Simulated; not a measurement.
# In9Ti4Os, PBE: a self-consistent calculation at fixed positions

Program: an electronic-structure code (development build), plane waves with its own PAW datasets. The cell is a crystal's, with a point defect. It was generated, and needn't be a real material.

## Input

Lengths are in Å, energies in eV and positions fractional. Keys for the starting density, mixing and convergence are left out.

```yaml
crystal:
  lattice:
    - [10.000441, -0.055585, 0.041452]
    - [-0.055585, 9.881473, -0.032088]
    - [0.012422, -0.009616, 2.970236]
  atoms:
    - { symbol: In, position: [0.983401, 0.49661, 0.03933] }
    - { symbol: In, position: [0.503017, 0.012912, 0.940385] }
    - { symbol: Ti, position: [0.182303, 0.689555, 0.484636] }
    - { symbol: Ti, position: [0.332184, 0.204296, 0.447017] }
    - { symbol: Ti, position: [0.812902, 0.310429, 0.432635] }
    - { symbol: Ti, position: [0.69013, 0.813853, 0.51686] }
    - { symbol: In, position: [0.081395, 0.230177, 0.98002] }
    - { symbol: In, position: [0.805687, 0.064335, 0.033132] }
    - { symbol: In, position: [0.92206, 0.784237, 0.020322] }
    - { symbol: In, position: [0.219224, 0.947326, 0.96276] }
    - { symbol: In, position: [0.553222, 0.294511, 0.993365] }
    - { symbol: Os, position: [0.312549, 0.430979, 0.986195] }
    - { symbol: In, position: [0.432209, 0.715646, 0.954018] }
    - { symbol: In, position: [0.701319, 0.56909, 0.991434] }
kpoints:
  mp_grid: { grid: [2, 2, 6], shift: [0.5, 0.5, 0.0] }
magnetization:
  spin_polarized: false
scf:
  occupations: { method: fermi_dirac }
  lower_state_search: "off"
hamiltonian:
  pseudopotentials: { kind: paw }
  xc: pbe
basis:
  ecutwfc: 420
```

## Result

- Free energy: -71762.9687 eV per cell, -5125.9263 eV per atom (its zero depends on the PAW datasets)
- Energy extrapolated to zero smearing: -71762.7970 eV per cell
- Valence electrons: 181
- k-points at the start of the run: 12
- Spin: not polarised

Electrons near each atom are the smooth valence density's integral over a sphere (radii in Å: In 1.40, Ti 1.40, Os 1.40). The spheres may overlap, only waves up to 11 Å⁻¹ are summed, and the values aren't ionic charges.

| Atom | Electrons |
|---|---|
| In 1 | 11.64 |
| In 2 | 11.64 |
| Ti 3 | 10.70 |
| Ti 4 | 10.99 |
| Ti 5 | 10.84 |
| Ti 6 | 10.88 |
| In 7 | 11.56 |
| In 8 | 11.59 |
| In 9 | 11.63 |
| In 10 | 11.56 |
| In 11 | 11.69 |
| Os 12 | 14.55 |
| In 13 | 11.57 |
| In 14 | 11.61 |

Long-wave Fourier components of the smooth valence density, as its integral over the cell times exp(-iG·r), in electrons:

| h k l | d, Å | Re | Im |
|---|---|---|---|
| 1 0 0 | 10.000 | -4.97 | -1.77 |
| 0 1 0 | 9.881 | -4.72 | -3.74 |
| 1 -1 0 | 7.068 | -1.98 | -0.64 |
| 1 1 0 | 6.990 | -11.3 | 4.58 |
| 2 0 0 | 5.000 | -14.0 | 10.2 |
| 0 2 0 | 4.940 | -15.9 | 4.26 |
| 2 -1 0 | 4.481 | -7.79 | 0.79 |
| 1 -2 0 | 4.449 | 0.09 | 1.22 |
| 2 1 0 | 4.441 | 5.19 | -5.00 |
| 1 2 0 | 4.410 | -0.87 | 0.45 |
| 2 -2 0 | 3.534 | -3.73 | 3.45 |
| 2 2 0 | 3.495 | -10.1 | 0.11 |
| 3 0 0 | 3.333 | -1.81 | -0.28 |
| 0 3 0 | 3.294 | 6.37 | -2.67 |

This state isn't known to be the ground state.
